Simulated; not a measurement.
# Hg3Ge2S8K2, r2SCAN: a self-consistent calculation at fixed positions

Program: an electronic-structure code (development build), plane waves with its own PAW datasets. The cell is strained, with displaced atoms. It was generated, and needn't be a real material.

## Input

Lengths are in Å, energies in eV and positions fractional. Keys for the starting density, mixing and convergence are left out.

```yaml
crystal:
  lattice:
    - [4.534023, 4.196893, 0.023549]
    - [4.858135, -4.568842, 0.162916]
    - [0.577559, 0.130273, -9.989635]
  atoms:
    - { symbol: Hg, position: [0.628146, 0.389223, 0.505907] }
    - { symbol: Hg, position: [0.13384, 0.858055, 0.503104] }
    - { symbol: Hg, position: [0.480528, 0.495256, 0.983613] }
    - { symbol: Ge, position: [0.106582, 0.446465, 0.272852] }
    - { symbol: Ge, position: [0.577958, 0.870514, 0.728683] }
    - { symbol: S, position: [0.210616, 0.265734, 0.446798] }
    - { symbol: S, position: [0.733637, 0.773432, 0.540107] }
    - { symbol: S, position: [0.239886, 0.277007, 0.072572] }
    - { symbol: S, position: [0.738404, 0.775234, 0.930437] }
    - { symbol: S, position: [0.766357, 0.40825, 0.263682] }
    - { symbol: S, position: [0.578005, 0.226546, 0.756601] }
    - { symbol: S, position: [0.163576, 0.764495, 0.256094] }
    - { symbol: S, position: [0.236887, 0.845368, 0.736523] }
    - { symbol: K, position: [0.633625, 0.911257, 0.224932] }
    - { symbol: K, position: [0.057138, 0.369137, 0.763118] }
kpoints:
  mp_grid: { grid: [3, 3, 2], shift: [0.5, 0.5, 0.0] }
magnetization:
  spin_polarized: false
scf:
  occupations: { method: fermi_dirac, width: 0.0304 }
  lower_state_search: "off"
hamiltonian:
  pseudopotentials: { kind: paw }
  xc: r2scan
basis:
  ecutwfc: 500
```

## Result

- Free energy: -60429.2136 eV per cell, -4028.6142 eV per atom (its zero depends on the PAW datasets)
- Energy extrapolated to zero smearing: -60429.2136 eV per cell
- Valence electrons: 154
- k-points at the start of the run: 10
- Spin: not polarised

Electrons near each atom are the smooth valence density's integral over a sphere (radii in Å: Hg 1.40, Ge 1.40, S 1.32, K 1.40). The spheres may overlap, only waves up to 11 Å⁻¹ are summed, and the values aren't ionic charges.

| Atom | Electrons |
|---|---|
| Hg 1 | 18.46 |
| Hg 2 | 18.56 |
| Hg 3 | 18.60 |
| Ge 4 | 13.39 |
| Ge 5 | 13.30 |
| S 6 | 5.32 |
| S 7 | 5.40 |
| S 8 | 5.33 |
| S 9 | 5.21 |
| S 10 | 5.40 |
| S 11 | 5.24 |
| S 12 | 5.36 |
| S 13 | 5.43 |
| K 14 | 7.81 |
| K 15 | 7.81 |

Long-wave Fourier components of the smooth valence density, as its integral over the cell times exp(-iG·r), in electrons:

| h k l | d, Å | Re | Im |
|---|---|---|---|
| 0 0 1 | 9.996 | -22.3 | 2.57 |
| 0 1 0 | 6.655 | -22.3 | 6.70 |
| 1 0 0 | 6.157 | -17.4 | -3.33 |
| 0 1 1 | 5.553 | -20.9 | 10.7 |
| 0 1 -1 | 5.526 | -6.40 | -18.2 |
| 1 0 1 | 5.356 | -26.2 | -18.4 |
| 1 0 -1 | 5.136 | -8.41 | 17.0 |
| 0 0 2 | 4.998 | 8.32 | 1.98 |
| 1 1 0 | 4.683 | 7.56 | 0.81 |
| 1 -1 0 | 4.372 | 5.68 | -4.04 |
| 1 1 1 | 4.307 | -6.60 | 7.45 |
| 1 1 -1 | 4.178 | -21.8 | 2.33 |
| 1 -1 1 | 4.050 | 17.6 | 33.0 |
| 0 1 2 | 4.007 | -10.7 | -12.0 |

This state isn't known to be the ground state.
